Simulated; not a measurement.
# Ag2Fe2O4, a composed functional: a self-consistent calculation at fixed positions

Program: an electronic-structure code (development build), plane waves with its own PAW datasets. The cell is a known structure type with other elements put in, at an estimated volume. It was generated, and needn't be a real material.

## Input

Lengths are in Å, energies in eV and positions fractional. Keys for the starting density, mixing and convergence are left out.

```yaml
crystal:
  lattice:
    - [2.78435836, 0.0, 0.0]
    - [-1.39217868, 2.41132731, 0.0]
    - [0.0, 0.0, 10.940133]
  atoms:
    - { symbol: Ag, position: [0.3333, 0.6667, 0.25] }
    - { symbol: Ag, position: [0.6666, 0.3333, 0.75] }
    - { symbol: Fe, position: [0.0, 0.0, 0.0] }
    - { symbol: Fe, position: [0.0, 0.0, 0.5] }
    - { symbol: O, position: [0.3333, 0.6667, 0.0765] }
    - { symbol: O, position: [0.6666, 0.3333, 0.5765] }
    - { symbol: O, position: [0.3333, 0.6667, 0.4235] }
    - { symbol: O, position: [0.6667, 0.3334, 0.9235] }
kpoints:
  mp_grid: { grid: [7, 7, 2], shift: [0.0, 0.0, 0.5] }
magnetization:
  spin_polarized: false
scf:
  occupations: { method: cold, width: 0.1118 }
  lower_state_search: "off"
hamiltonian:
  pseudopotentials: { kind: paw }
  xc: { exchange: { rpbe: 0.73, rpw86: 0.27 }, correlation: pbe }
basis:
  ecutwfc: 420
```

## Result

- Free energy: -26472.2745 eV per cell, -3309.0343 eV per atom (its zero depends on the PAW datasets)
- Energy extrapolated to zero smearing: -26472.2775 eV per cell
- Valence electrons: 94
- k-points at the start of the run: 49
- Spin: not polarised

Electrons near each atom are the smooth valence density's integral over a sphere (radii in Å: Ag 1.40, Fe 1.40, O 0.95). The spheres may overlap, only waves up to 11 Å⁻¹ are summed, and the values aren't ionic charges.

| Atom | Electrons |
|---|---|
| Ag 1 | 18.78 |
| Ag 2 | 18.78 |
| Fe 3 | 18.39 |
| Fe 4 | 18.39 |
| O 5 | 5.97 |
| O 6 | 5.97 |
| O 7 | 5.97 |
| O 8 | 5.97 |

Long-wave Fourier components of the smooth valence density, as its integral over the cell times exp(-iG·r), in electrons:

| h k l | d, Å | Re | Im |
|---|---|---|---|
| 0 0 2 | 5.470 | 7.83 | 0.00 |
| 0 0 4 | 2.735 | 39.5 | 0.00 |
| 0 1 0 | 2.411 | 1.97 | 0.00 |
| 1 0 0 | 2.411 | 1.96 | 0.00 |
| 1 -1 0 | 2.411 | 1.96 | -0.01 |
| 0 1 1 | 2.355 | 23.4 | 0.00 |
| 0 1 -1 | 2.355 | -23.5 | 0.00 |
| 1 0 1 | 2.355 | -23.4 | -0.01 |
| 1 0 -1 | 2.355 | 23.4 | 0.01 |
| 1 -1 1 | 2.355 | 23.4 | 0.01 |
| 1 -1 -1 | 2.355 | -23.4 | -0.01 |
| 0 1 2 | 2.207 | 24.0 | 0.00 |
| 0 1 -2 | 2.207 | 24.0 | 0.00 |
| 1 0 2 | 2.207 | 24.0 | 0.00 |

This state isn't known to be the ground state.
